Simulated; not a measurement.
# Pd5Sn2S7, PBE: a self-consistent calculation at fixed positions

Program: an electronic-structure code (development build), plane waves with its own PAW datasets. The cell is a slab in vacuum. It was generated, and needn't be a real material.

## Input

Lengths are in Å, energies in eV and positions fractional. Keys for the starting density, mixing and convergence are left out.

```yaml
crystal:
  lattice:
    - [6.570052, 0.0, 0.0]
    - [-2.086047, -4.869631, 0.0]
    - [0.0, 0.0, 15.914687]
  atoms:
    - { symbol: Pd, position: [0.986151, 0.714729, 0.023353] }
    - { symbol: Pd, position: [0.808256, 0.661855, 0.240378] }
    - { symbol: Pd, position: [0.385824, 0.956814, 0.312172] }
    - { symbol: Pd, position: [0.577772, 0.574806, 0.459256] }
    - { symbol: Pd, position: [0.592881, 0.091206, 0.077023] }
    - { symbol: Sn, position: [0.193543, 0.383423, 0.155812] }
    - { symbol: Sn, position: [0.974088, 0.305823, 0.40218] }
    - { symbol: S, position: [0.119471, 0.074805, 0.28796] }
    - { symbol: S, position: [0.281588, 0.131526, 0.047175] }
    - { symbol: S, position: [0.85517, 0.939775, 0.511369] }
    - { symbol: S, position: [0.861524, 0.458235, 0.124624] }
    - { symbol: S, position: [0.290169, 0.725486, 0.422305] }
    - { symbol: S, position: [0.501147, 0.801652, 0.19357] }
    - { symbol: S, position: [0.691937, 0.41437, 0.334942] }
kpoints:
  mp_grid: { grid: [3, 4, 1], shift: [0.5, 0.0, 0.0] }
magnetization:
  spin_polarized: false
scf:
  occupations: { method: fermi_dirac }
  lower_state_search: "off"
hamiltonian:
  pseudopotentials: { kind: paw }
  xc: pbe
basis:
  ecutwfc: 420
```

## Result

- Free energy: -53224.6179 eV per cell, -3801.7584 eV per atom (its zero depends on the PAW datasets)
- Energy extrapolated to zero smearing: -53224.4619 eV per cell
- Valence electrons: 160
- k-points at the start of the run: 7
- Spin: not polarised

Electrons near each atom are the smooth valence density's integral over a sphere (radii in Å: Pd 1.40, Sn 1.40, S 1.32). The spheres may overlap, only waves up to 11 Å⁻¹ are summed, and the values aren't ionic charges.

| Atom | Electrons |
|---|---|
| Pd 1 | 17.46 |
| Pd 2 | 17.89 |
| Pd 3 | 17.88 |
| Pd 4 | 17.32 |
| Pd 5 | 17.57 |
| Sn 6 | 12.38 |
| Sn 7 | 12.35 |
| S 8 | 5.61 |
| S 9 | 5.55 |
| S 10 | 5.28 |
| S 11 | 6.03 |
| S 12 | 5.63 |
| S 13 | 5.52 |
| S 14 | 6.03 |

Long-wave Fourier components of the smooth valence density, as its integral over the cell times exp(-iG·r), in electrons:

| h k l | d, Å | Re | Im |
|---|---|---|---|
| 0 0 1 | 15.915 | 3.23 | -92.7 |
| 0 0 2 | 7.957 | 12.5 | -1.56 |
| 1 0 0 | 6.039 | -1.16 | 12.2 |
| 1 0 1 | 5.646 | 15.5 | 0.17 |
| 1 0 -1 | 5.646 | 10.1 | -8.13 |
| 0 0 3 | 5.305 | 6.44 | -29.6 |
| 0 1 0 | 4.870 | -5.61 | 14.1 |
| 1 -1 0 | 4.833 | -6.98 | -17.2 |
| 1 0 2 | 4.811 | 7.12 | 4.53 |
| 1 0 -2 | 4.811 | -0.86 | 11.0 |
| 0 1 1 | 4.657 | 15.9 | 0.11 |
| 0 1 -1 | 4.657 | 6.12 | -4.30 |
| 1 -1 1 | 4.625 | -27.7 | -11.0 |
| 1 -1 -1 | 4.625 | -9.26 | -27.5 |

This state isn't known to be the ground state.
